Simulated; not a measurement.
# Nb2Pt4, a composed functional: a self-consistent calculation at fixed positions

Program: an electronic-structure code (development build), plane waves with its own PAW datasets. The cell is a known structure type with other elements put in, at an estimated volume. It was generated, and needn't be a real material.

## Input

Lengths are in Å, energies in eV and positions fractional. Keys for the starting density, mixing and convergence are left out.

```yaml
crystal:
  lattice:
    - [0.0, 4.815446, 0.0]
    - [4.228233, -2.407723, 0.0]
    - [0.0, 0.0, -4.774185]
  atoms:
    - { symbol: Nb, position: [0.22, 0.0, 0.75] }
    - { symbol: Nb, position: [0.78, 0.0, 0.25] }
    - { symbol: Pt, position: [0.887, 0.334, 0.75] }
    - { symbol: Pt, position: [0.113, 0.666, 0.25] }
    - { symbol: Pt, position: [0.447, 0.334, 0.25] }
    - { symbol: Pt, position: [0.553, 0.666, 0.75] }
kpoints:
  mp_grid: { grid: [3, 3, 2], shift: [0, 0, 0] }
magnetization:
  spin_polarized: false
scf:
  occupations: { method: fermi_dirac }
hamiltonian:
  pseudopotentials: { kind: paw }
  xc: { preset: r2scan0, exx: 0.171 }
basis:
  ecutwfc: 500
```

## Result

The hybrid ran on the mesh above. Its free energy and density were then corrected to a 4×4×4 mesh, by adding the change that an r2SCAN run showed between the two meshes.

- Free energy: -59267.9791 eV per cell, -9877.9965 eV per atom (its zero depends on the PAW datasets)
- Valence electrons: 98
- k-points at the start of the run: 8
- Spin: not polarised

Electrons near each atom are the smooth valence density's integral over a sphere (radii in Å: Nb 1.40, Pt 1.40). The spheres may overlap, only waves up to 11 Å⁻¹ are summed, and the values aren't ionic charges.

| Atom | Electrons |
|---|---|
| Nb 1 | 11.20 |
| Nb 2 | 11.20 |
| Pt 3 | 17.21 |
| Pt 4 | 17.21 |
| Pt 5 | 17.21 |
| Pt 6 | 17.21 |

Long-wave Fourier components of the smooth valence density, as the integral over the cell of the density times exp(-iG·r), in electrons:

| h k l | d, Å | Re | Im |
|---|---|---|---|
| 0 1 0 | 4.228 | -9.80 | 0.00 |
| 1 0 0 | 4.185 | -1.80 | 0.00 |
| 1 -1 0 | 4.185 | -1.80 | 0.00 |
| 1 0 1 | 3.147 | -8.49 | 0.00 |
| 1 0 -1 | 3.147 | 8.49 | 0.00 |
| 1 -1 1 | 3.147 | -8.49 | 0.00 |
| 1 -1 -1 | 3.147 | 8.49 | 0.00 |
| 1 1 0 | 2.433 | 8.22 | 0.00 |
| 1 -2 0 | 2.433 | 8.22 | 0.00 |
| 2 -1 0 | 2.408 | -40.9 | 0.00 |
| 0 0 2 | 2.387 | -43.5 | 0.00 |
| 1 1 1 | 2.167 | 36.8 | 0.00 |
| 1 1 -1 | 2.167 | -36.8 | 0.00 |
| 1 -2 1 | 2.167 | 36.8 | 0.00 |

This state isn't known to be the ground state.
